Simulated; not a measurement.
# GeTaO3F, r2SCAN: a self-consistent calculation at fixed positions

Program: an electronic-structure code (development build), plane waves with its own PAW datasets. The cell is a crystal's, with a point defect. It was generated, and needn't be a real material.

## Input

Lengths are in Å, energies in eV and positions fractional. Keys for the starting density, mixing and convergence are left out.

```yaml
crystal:
  lattice:
    - [3.959627, -0.051178, -0.008349]
    - [-0.051178, 3.911471, -0.003687]
    - [-0.008349, -0.003687, 4.015604]
  atoms:
    - { symbol: Ge, position: [0.009556, 0.006162, 0.001347] }
    - { symbol: Ta, position: [0.495162, 0.498717, 0.496753] }
    - { symbol: O, position: [0.999784, 0.499756, 0.498548] }
    - { symbol: O, position: [0.501105, 0.003229, 0.505567] }
    - { symbol: O, position: [0.486367, 0.513374, 0.016567] }
    - { symbol: F, position: [0.990295, 0.072296, 0.551638] }
kpoints:
  mp_grid: { grid: [5, 5, 5], shift: [0.0, 0.0, 0.0] }
magnetization:
  spin_polarized: false
scf:
  occupations: { method: fermi_dirac }
  lower_state_search: "off"
hamiltonian:
  pseudopotentials: { kind: paw }
  xc: r2scan
basis:
  ecutwfc: 500
```

## Result

- Free energy: -16758.9702 eV per cell, -2793.1617 eV per atom (its zero depends on the PAW datasets)
- Energy extrapolated to zero smearing: -16758.9584 eV per cell
- Valence electrons: 52
- k-points at the start of the run: 63
- Spin: not polarised

Electrons near each atom are the smooth valence density's integral over a sphere (radii in Å: Ge 1.40, Ta 1.40, O 0.95, F 0.96). The spheres may overlap, only waves up to 11 Å⁻¹ are summed, and the values aren't ionic charges.

| Atom | Electrons |
|---|---|
| Ge 1 | 12.75 |
| Ta 2 | 11.98 |
| O 3 | 5.87 |
| O 4 | 5.88 |
| O 5 | 5.79 |
| F 6 | 6.96 |

Long-wave Fourier components of the smooth valence density, as its integral over the cell times exp(-iG·r), in electrons:

| h k l | d, Å | Re | Im |
|---|---|---|---|
| 0 0 1 | 4.016 | -8.54 | 1.19 |
| 1 0 0 | 3.959 | 3.48 | -0.94 |
| 0 1 0 | 3.910 | 2.96 | -2.73 |
| 1 0 -1 | 2.825 | 6.09 | -3.03 |
| 1 -1 0 | 2.819 | 15.4 | 3.15 |
| 1 0 1 | 2.813 | 5.75 | 0.90 |
| 0 1 -1 | 2.804 | 5.53 | 0.10 |
| 0 1 1 | 2.799 | 7.10 | 4.45 |
| 1 1 0 | 2.747 | 15.4 | -2.49 |
| 1 -1 -1 | 2.309 | 11.3 | -2.37 |
| 1 -1 1 | 2.305 | 9.98 | -1.10 |
| 1 1 -1 | 2.272 | 9.77 | -0.12 |
| 1 1 1 | 2.262 | 10.8 | 1.28 |
| 0 0 2 | 2.008 | 23.3 | -3.37 |

This state isn't known to be the ground state.
